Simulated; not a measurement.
# NiAgO2, a composed functional: a self-consistent calculation at fixed positions

Program: an electronic-structure code (development build), plane waves with its own PAW datasets. The cell is strained, with displaced atoms. It was generated, and needn't be a real material.

## Input

Lengths are in Å, energies in eV and positions fractional. Keys for the starting density, mixing and convergence are left out.

```yaml
crystal:
  lattice:
    - [2.958446, -0.067142, -0.000376]
    - [-1.537369, 2.636484, -0.103114]
    - [0.037981, -1.983796, 6.267969]
  atoms:
    - { symbol: Ni, position: [0.514118, 0.997582, 0.497634], spin: 2.0 }
    - { symbol: Ag, position: [0.998118, 0.009416, 0.000597] }
    - { symbol: O, position: [0.120203, 0.227196, 0.346105] }
    - { symbol: O, position: [0.877659, 0.769593, 0.657573] }
kpoints:
  mp_grid: { grid: [7, 7, 3], shift: [0, 0, 0] }
magnetization:
  spin_polarized: true
scf:
  occupations: { method: gaussian, width: 0.0419 }
hamiltonian:
  pseudopotentials: { kind: paw }
  xc:
    exchange: hjs_pbesol
    correlation: pbesol
    exx: { coeff: 0.243, omega: 0.226 }
basis:
  ecutwfc: 420
```

## Result

- Free energy: -14478.8706 eV per cell, -3619.7176 eV per atom (its zero depends on the PAW datasets)
- Energy extrapolated to zero smearing: -14478.8706 eV per cell
- Valence electrons: 49
- k-points at the start of the run: 74
- Spin: collinear
- Total spin moment of the cell: about 1.0 μB

Electrons near each atom are the smooth valence density's integral over a sphere (radii in Å: Ni 1.38, Ag 1.40, O 0.95). The spheres may overlap, only waves up to 11 Å⁻¹ are summed, and the values aren't ionic charges. The spin moments are the program's own, from other spheres that don't overlap.

| Atom | Electrons | Spin moment, μB |
|---|---|---|
| Ni 1 | 18.20 | 0.94 |
| Ag 2 | 18.06 | -0.01 |
| O 3 | 5.66 | 0.02 |
| O 4 | 5.65 | 0.01 |

Long-wave Fourier components of the smooth valence density, as its integral over the cell times exp(-iG·r), in electrons:

| h k l | d, Å | Re | Im |
|---|---|---|---|
| 0 0 1 | 6.184 | -5.81 | -0.23 |
| 0 0 2 | 3.092 | 23.1 | 0.38 |
| 0 1 -1 | 2.598 | 4.74 | -0.49 |
| 1 -1 0 | 2.581 | 4.98 | 2.06 |
| 1 -1 1 | 2.546 | 23.9 | -0.36 |
| 1 0 0 | 2.484 | 4.21 | 1.23 |
| 1 0 -1 | 2.458 | 23.9 | -1.05 |
| 0 1 0 | 2.449 | 23.7 | -0.44 |
| 0 1 -2 | 2.345 | 14.9 | -0.93 |
| 1 -1 -1 | 2.245 | 14.4 | -0.69 |
| 1 -1 2 | 2.179 | -7.47 | 1.57 |
| 1 0 1 | 2.177 | 14.0 | -0.72 |
| 1 0 -2 | 2.126 | -7.62 | 1.30 |
| 0 0 3 | 2.062 | 4.31 | -0.79 |

This state isn't known to be the ground state.
